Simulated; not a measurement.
# RbDyCs2F6, PBE: a self-consistent calculation at fixed positions

Program: an electronic-structure code (development build), plane waves with its own PAW datasets. The cell is strained, with displaced atoms. It was generated, and needn't be a real material.

## Input

Lengths are in Å, energies in eV and positions fractional. Keys for the starting density, mixing and convergence are left out.

```yaml
crystal:
  lattice:
    - [-0.00807, 4.776519, 4.726408]
    - [4.703289, -0.00364, 4.721978]
    - [4.708346, 4.777145, -0.008696]
  atoms:
    - { symbol: Rb, position: [0.498384, 0.512057, 0.469169] }
    - { symbol: Dy, position: [0.003068, 0.990945, 0.005939] }
    - { symbol: Cs, position: [0.24489, 0.242706, 0.252664] }
    - { symbol: Cs, position: [0.744387, 0.742288, 0.754198] }
    - { symbol: F, position: [0.756975, 0.213615, 0.222901] }
    - { symbol: F, position: [0.242859, 0.778643, 0.203095] }
    - { symbol: F, position: [0.218782, 0.796443, 0.77239] }
    - { symbol: F, position: [0.782631, 0.231908, 0.758801] }
    - { symbol: F, position: [0.252542, 0.228206, 0.757431] }
    - { symbol: F, position: [0.781991, 0.789884, 0.213673] }
kpoints:
  mp_grid: { grid: [4, 4, 4], shift: [0.5, 0.0, 0.5] }
magnetization:
  spin_polarized: false
scf:
  occupations: { method: fermi_dirac }
  lower_state_search: "off"
hamiltonian:
  pseudopotentials: { kind: paw }
  xc: pbe
basis:
  ecutwfc: 420
```

## Result

- Free energy: -30074.9388 eV per cell, -3007.4939 eV per atom (its zero depends on the PAW datasets)
- Energy extrapolated to zero smearing: -30074.5278 eV per cell
- Valence electrons: 89
- k-points at the start of the run: 32
- Spin: not polarised

Electrons near each atom are the smooth valence density's integral over a sphere (radii in Å: Rb 1.40, Dy 1.40, Cs 1.40, F 0.96). The spheres may overlap, only waves up to 11 Å⁻¹ are summed, and the values aren't ionic charges.

| Atom | Electrons |
|---|---|
| Rb 1 | 7.55 |
| Dy 2 | 18.37 |
| Cs 3 | 6.68 |
| Cs 4 | 6.68 |
| F 5 | 6.73 |
| F 6 | 6.74 |
| F 7 | 6.74 |
| F 8 | 6.69 |
| F 9 | 6.69 |
| F 10 | 6.75 |

Long-wave Fourier components of the smooth valence density, as its integral over the cell times exp(-iG·r), in electrons:

| h k l | d, Å | Re | Im |
|---|---|---|---|
| 0 0 1 | 5.477 | 16.2 | -1.37 |
| 1 0 0 | 5.476 | 14.3 | -0.54 |
| 0 1 0 | 5.470 | 17.8 | 1.05 |
| 1 1 1 | 5.464 | 17.8 | -0.79 |
| 1 0 1 | 4.779 | 24.6 | 0.71 |
| 1 1 0 | 4.729 | 24.7 | 0.43 |
| 0 1 1 | 4.710 | 25.3 | 2.54 |
| 0 1 -1 | 3.363 | 15.2 | 3.28 |
| 2 1 1 | 3.360 | 14.6 | 5.55 |
| 1 -1 0 | 3.356 | 15.2 | -1.96 |
| 1 1 2 | 3.353 | 15.6 | -0.71 |
| 1 0 -1 | 3.342 | 14.6 | -1.01 |
| 1 2 1 | 3.332 | 16.4 | 2.61 |
| 1 0 2 | 2.876 | 7.60 | -3.14 |

This state isn't known to be the ground state.
